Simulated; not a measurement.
# K2CaC2O6, a composed functional: a self-consistent calculation at fixed positions

Program: an electronic-structure code (development build), plane waves with its own PAW datasets. The cell is strained, with displaced atoms. It was generated, and needn't be a real material.

## Input

Lengths are in Å, energies in eV and positions fractional. Keys for the starting density, mixing and convergence are left out.

```yaml
crystal:
  lattice:
    - [5.284806, -0.049451, -0.045481]
    - [-2.685229, 4.52791, 0.021633]
    - [-2.707784, 1.524347, 5.945625]
  atoms:
    - { symbol: K, position: [0.197478, 0.781909, 0.626247] }
    - { symbol: K, position: [0.773203, 0.201003, 0.376277] }
    - { symbol: Ca, position: [0.009781, 0.99646, 0.002138] }
    - { symbol: C, position: [0.576618, 0.407799, 0.771507] }
    - { symbol: C, position: [0.412406, 0.580371, 0.231822] }
    - { symbol: O, position: [0.722229, 0.266077, 0.767908] }
    - { symbol: O, position: [0.713329, 0.68713, 0.758995] }
    - { symbol: O, position: [0.320505, 0.285656, 0.762224] }
    - { symbol: O, position: [0.270005, 0.72133, 0.239522] }
    - { symbol: O, position: [0.689692, 0.730085, 0.238308] }
    - { symbol: O, position: [0.269544, 0.312424, 0.233651] }
kpoints:
  mp_grid: { grid: [4, 4, 3], shift: [0.5, 0.0, 0.5] }
magnetization:
  spin_polarized: false
scf:
  occupations: { method: fermi_dirac }
  lower_state_search: "off"
hamiltonian:
  pseudopotentials: { kind: paw }
  xc:
    exchange: { pbe: { weight: 1.0, kappa: 1.139, mu: 0.2171 } }
    correlation: pbe
basis:
  ecutwfc: 420
```

## Result

- Free energy: -8816.4415 eV per cell, -801.4947 eV per atom (its zero depends on the PAW datasets)
- Energy extrapolated to zero smearing: -8816.4415 eV per cell
- Valence electrons: 72
- k-points at the start of the run: 24
- Spin: not polarised

Electrons near each atom are the smooth valence density's integral over a sphere (radii in Å: K 1.40, Ca 1.40, C 1.06, O 0.95). The spheres may overlap, only waves up to 11 Å⁻¹ are summed, and the values aren't ionic charges.

| Atom | Electrons |
|---|---|
| K 1 | 7.90 |
| K 2 | 7.90 |
| Ca 3 | 8.72 |
| C 4 | 6.69 |
| C 5 | 6.38 |
| O 6 | 5.94 |
| O 7 | 6.08 |
| O 8 | 6.25 |
| O 9 | 5.96 |
| O 10 | 6.06 |
| O 11 | 6.13 |

Long-wave Fourier components of the smooth valence density, as its integral over the cell times exp(-iG·r), in electrons:

| h k l | d, Å | Re | Im |
|---|---|---|---|
| 0 0 1 | 5.923 | 1.22 | -0.02 |
| 1 -1 -1 | 4.465 | -0.48 | -0.47 |
| 0 1 0 | 4.365 | -1.54 | 0.24 |
| 1 0 0 | 4.365 | -2.13 | -0.26 |
| 1 -1 0 | 4.057 | 8.61 | -0.15 |
| 1 0 -1 | 4.053 | 8.68 | -0.21 |
| 0 1 1 | 4.015 | 8.56 | -0.98 |
| 1 -1 -2 | 3.217 | -2.29 | -0.09 |
| 0 1 -1 | 3.163 | -1.60 | 0.08 |
| 1 0 1 | 3.144 | -1.46 | -1.06 |
| 0 0 2 | 2.961 | -25.1 | -0.03 |
| 1 0 -2 | 2.814 | 26.1 | 1.19 |
| 1 -1 1 | 2.791 | 24.7 | -0.08 |
| 0 1 2 | 2.788 | 25.5 | 0.32 |

This state isn't known to be the ground state.
